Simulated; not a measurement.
# N2Sn2Ho6, PBE: a self-consistent calculation at fixed positions

Program: an electronic-structure code (development build), plane waves with its own PAW datasets. The cell is disordered. It was generated, and needn't be a real material.

## Input

Lengths are in Å, energies in eV and positions fractional. Keys for the starting density, mixing and convergence are left out.

```yaml
crystal:
  lattice:
    - [6.113107, -0.054945, -0.819316]
    - [-0.330363, 7.063094, -0.027748]
    - [0.065162, 0.259799, 6.169408]
  atoms:
    - { symbol: "N", position: [0.820116, 0.407806, 0.846623] }
    - { symbol: "N", position: [0.111906, 0.074803, 0.207887] }
    - { symbol: Sn, position: [0.362412, 0.828213, 0.182805] }
    - { symbol: Sn, position: [0.671941, 0.610617, 0.058702] }
    - { symbol: Ho, position: [0.508742, 0.255972, 0.589257] }
    - { symbol: Ho, position: [0.229028, 0.432215, 0.948388] }
    - { symbol: Ho, position: [0.443441, 0.793866, 0.666504] }
    - { symbol: Ho, position: [0.924325, 0.561319, 0.486144] }
    - { symbol: Ho, position: [0.702722, 0.166661, 0.136296] }
    - { symbol: Ho, position: [0.974348, 0.893345, 0.851782] }
kpoints:
  mp_grid: { grid: [3, 3, 3], shift: [0.5, 0.0, 0.5] }
magnetization:
  spin_polarized: false
scf:
  occupations: { method: fermi_dirac }
  lower_state_search: "off"
hamiltonian:
  pseudopotentials: { kind: paw }
  xc: pbe
basis:
  ecutwfc: 420
```

## Result

- Free energy: -80718.0201 eV per cell, -8071.8020 eV per atom (its zero depends on the PAW datasets)
- Energy extrapolated to zero smearing: -80716.0403 eV per cell
- Valence electrons: 164
- k-points at the start of the run: 14
- Spin: not polarised

Electrons near each atom are the smooth valence density's integral over a sphere (radii in Å: N 1.02, Sn 1.40, Ho 1.40). The spheres may overlap, only waves up to 11 Å⁻¹ are summed, and the values aren't ionic charges.

| Atom | Electrons |
|---|---|
| N 1 | 4.63 |
| N 2 | 4.45 |
| Sn 3 | 12.38 |
| Sn 4 | 12.54 |
| Ho 5 | 18.95 |
| Ho 6 | 18.98 |
| Ho 7 | 19.05 |
| Ho 8 | 18.97 |
| Ho 9 | 18.96 |
| Ho 10 | 19.00 |

Long-wave Fourier components of the smooth valence density, as its integral over the cell times exp(-iG·r), in electrons:

| h k l | d, Å | Re | Im |
|---|---|---|---|
| 0 1 0 | 7.057 | -9.48 | 8.28 |
| 0 0 1 | 6.126 | 17.5 | 14.9 |
| 1 0 0 | 6.114 | -12.1 | 7.98 |
| 1 -1 0 | 4.741 | -18.4 | -9.38 |
| 0 1 1 | 4.699 | -4.62 | -5.69 |
| 1 0 -1 | 4.615 | -0.34 | -2.55 |
| 0 1 -1 | 4.556 | 16.5 | 2.56 |
| 1 1 0 | 4.510 | 4.16 | 8.64 |
| 1 0 1 | 4.087 | 20.2 | -1.93 |
| 1 -1 -1 | 3.976 | 19.7 | 11.4 |
| 1 1 -1 | 3.758 | 31.1 | 9.65 |
| 1 -1 1 | 3.557 | 21.9 | 40.3 |
| 0 2 0 | 3.528 | -10.8 | 10.4 |
| 1 1 1 | 3.517 | 7.32 | 4.41 |

This state isn't known to be the ground state.
